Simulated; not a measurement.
# Se4Si2Tl2, r2SCAN: a self-consistent calculation at fixed positions

Program: an electronic-structure code (development build), plane waves with its own PAW datasets. The cell is a known structure type with other elements put in, at an estimated volume. It was generated, and needn't be a real material.

## Input

Lengths are in Å, energies in eV and positions fractional. Keys for the starting density, mixing and convergence are left out.

```yaml
crystal:
  lattice:
    - [4.059969, 0.0, 0.0]
    - [0.0, 4.37078, 0.0]
    - [0.0, 0.0, 11.655413]
  atoms:
    - { symbol: Se, position: [0.0, 0.5, 0.272] }
    - { symbol: Se, position: [0.5, 0.5, 0.772] }
    - { symbol: Se, position: [0.0, 0.5, 0.728] }
    - { symbol: Se, position: [0.5, 0.5, 0.228] }
    - { symbol: Si, position: [0.0, 0.0, 0.0] }
    - { symbol: Si, position: [0.5, 0.0, 0.5] }
    - { symbol: Tl, position: [0.5, 0.5, 0.0] }
    - { symbol: Tl, position: [0.0, 0.5, 0.5] }
kpoints:
  mp_grid: { grid: [5, 4, 2], shift: [0.0, 0.0, 0.5] }
magnetization:
  spin_polarized: false
scf:
  occupations: { method: gaussian, width: 0.0305 }
  lower_state_search: "off"
hamiltonian:
  pseudopotentials: { kind: paw }
  xc: r2scan
basis:
  ecutwfc: 500
```

## Result

- Free energy: -46096.3435 eV per cell, -5762.0429 eV per atom (its zero depends on the PAW datasets)
- Energy extrapolated to zero smearing: -46096.3369 eV per cell
- Valence electrons: 98
- k-points at the start of the run: 9
- Spin: not polarised

Electrons near each atom are the smooth valence density's integral over a sphere (radii in Å: Se 1.40, Si 1.40, Tl 1.40). The spheres may overlap, only waves up to 11 Å⁻¹ are summed, and the values aren't ionic charges.

| Atom | Electrons |
|---|---|
| Se 1 | 15.70 |
| Se 2 | 15.70 |
| Se 3 | 15.70 |
| Se 4 | 15.70 |
| Si 5 | 2.76 |
| Si 6 | 2.76 |
| Tl 7 | 11.36 |
| Tl 8 | 11.36 |

Long-wave Fourier components of the smooth valence density, as its integral over the cell times exp(-iG·r), in electrons:

| h k l | d, Å | Re | Im |
|---|---|---|---|
| 0 0 2 | 5.828 | -27.6 | 0.00 |
| 0 1 0 | 4.371 | -66.6 | 0.00 |
| 1 0 1 | 3.834 | -20.7 | 0.00 |
| 1 0 -1 | 3.834 | -20.7 | 0.00 |
| 0 1 2 | 3.497 | 32.3 | 0.00 |
| 0 1 -2 | 3.497 | 32.3 | 0.00 |
| 0 0 4 | 2.914 | 51.6 | 0.00 |
| 1 1 1 | 2.882 | 20.7 | 0.00 |
| 1 1 -1 | 2.882 | 20.7 | 0.00 |
| 1 -1 1 | 2.882 | 20.7 | 0.00 |
| 1 -1 -1 | 2.882 | 20.7 | 0.00 |
| 1 0 3 | 2.807 | 5.71 | 0.00 |
| 1 0 -3 | 2.807 | 5.71 | 0.00 |
| 0 1 4 | 2.425 | -41.2 | 0.00 |

This state isn't known to be the ground state.
